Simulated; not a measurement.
# C4N8Hg4, PBE: a self-consistent calculation at fixed positions

Program: an electronic-structure code (development build), plane waves with its own PAW datasets. The cell is disordered. It was generated, and needn't be a real material.

## Input

Lengths are in Å, energies in eV and positions fractional. Keys for the starting density, mixing and convergence are left out.

```yaml
crystal:
  lattice:
    - [5.97283, -0.616837, 0.73931]
    - [-0.353975, 6.337068, -0.861878]
    - [0.561377, 0.175165, 6.917686]
  atoms:
    - { symbol: C, position: [0.596423, 0.863278, 0.739519] }
    - { symbol: C, position: [0.614101, 0.330531, 0.240194] }
    - { symbol: C, position: [0.43142, 0.100283, 0.475844] }
    - { symbol: C, position: [0.431753, 0.60607, 0.406657] }
    - { symbol: "N", position: [0.79569, 0.174506, 0.829628] }
    - { symbol: "N", position: [0.761025, 0.803432, 0.286842] }
    - { symbol: "N", position: [0.972218, 0.107543, 0.211937] }
    - { symbol: "N", position: [0.072547, 0.674752, 0.42117] }
    - { symbol: "N", position: [0.092682, 0.229886, 0.496857] }
    - { symbol: "N", position: [0.981555, 0.928308, 0.652902] }
    - { symbol: "N", position: [0.20401, 0.412587, 0.216591] }
    - { symbol: "N", position: [0.241264, 0.739369, 0.690656] }
    - { symbol: Hg, position: [0.690179, 0.460043, 0.623191] }
    - { symbol: Hg, position: [0.386527, 0.858787, 0.128499] }
    - { symbol: Hg, position: [0.957796, 0.55438, 0.988738] }
    - { symbol: Hg, position: [0.263312, 0.182832, 0.867585] }
kpoints:
  mp_grid: { grid: [3, 3, 3], shift: [0.0, 0.0, 0.5] }
magnetization:
  spin_polarized: false
scf:
  occupations: { method: fermi_dirac }
  lower_state_search: "off"
hamiltonian:
  pseudopotentials: { kind: paw }
  xc: pbe
basis:
  ecutwfc: 420
```

## Result

- Free energy: -59274.4598 eV per cell, -3704.6537 eV per atom (its zero depends on the PAW datasets)
- Energy extrapolated to zero smearing: -59274.2811 eV per cell
- Valence electrons: 136
- k-points at the start of the run: 14
- Spin: not polarised

Electrons near each atom are the smooth valence density's integral over a sphere (radii in Å: C 1.06, N 1.02, Hg 1.40). The spheres may overlap, only waves up to 11 Å⁻¹ are summed, and the values aren't ionic charges.

| Atom | Electrons |
|---|---|
| C 1 | 2.94 |
| C 2 | 2.93 |
| C 3 | 2.95 |
| C 4 | 2.97 |
| N 5 | 4.19 |
| N 6 | 4.16 |
| N 7 | 4.12 |
| N 8 | 4.16 |
| N 9 | 4.10 |
| N 10 | 4.14 |
| N 11 | 4.20 |
| N 12 | 4.19 |
| Hg 13 | 18.35 |
| Hg 14 | 18.34 |
| Hg 15 | 18.35 |
| Hg 16 | 18.35 |

Long-wave Fourier components of the smooth valence density, as the integral over the cell of the density times exp(-iG·r), in electrons:

| h k l | d, Å | Re | Im |
|---|---|---|---|
| 0 0 1 | 6.781 | 13.5 | 7.99 |
| 0 1 0 | 6.288 | -9.15 | -0.15 |
| 1 0 0 | 5.859 | 4.01 | -9.65 |
| 1 0 1 | 4.900 | 0.83 | -13.2 |
| 0 1 -1 | 4.812 | -10.5 | 7.28 |
| 1 -1 0 | 4.658 | -10.1 | -19.6 |
| 0 1 1 | 4.433 | 23.0 | -4.26 |
| 1 -1 1 | 4.273 | 2.27 | 13.6 |
| 1 0 -1 | 4.079 | 14.2 | -19.5 |
| 1 1 0 | 3.992 | -13.9 | -24.9 |
| 1 1 1 | 3.555 | -23.0 | -3.91 |
| 1 -1 -1 | 3.515 | -33.2 | -9.67 |
| 0 0 2 | 3.390 | 0.68 | -10.6 |
| 1 1 -1 | 3.336 | -28.8 | -5.30 |

This state isn't known to be the ground state.
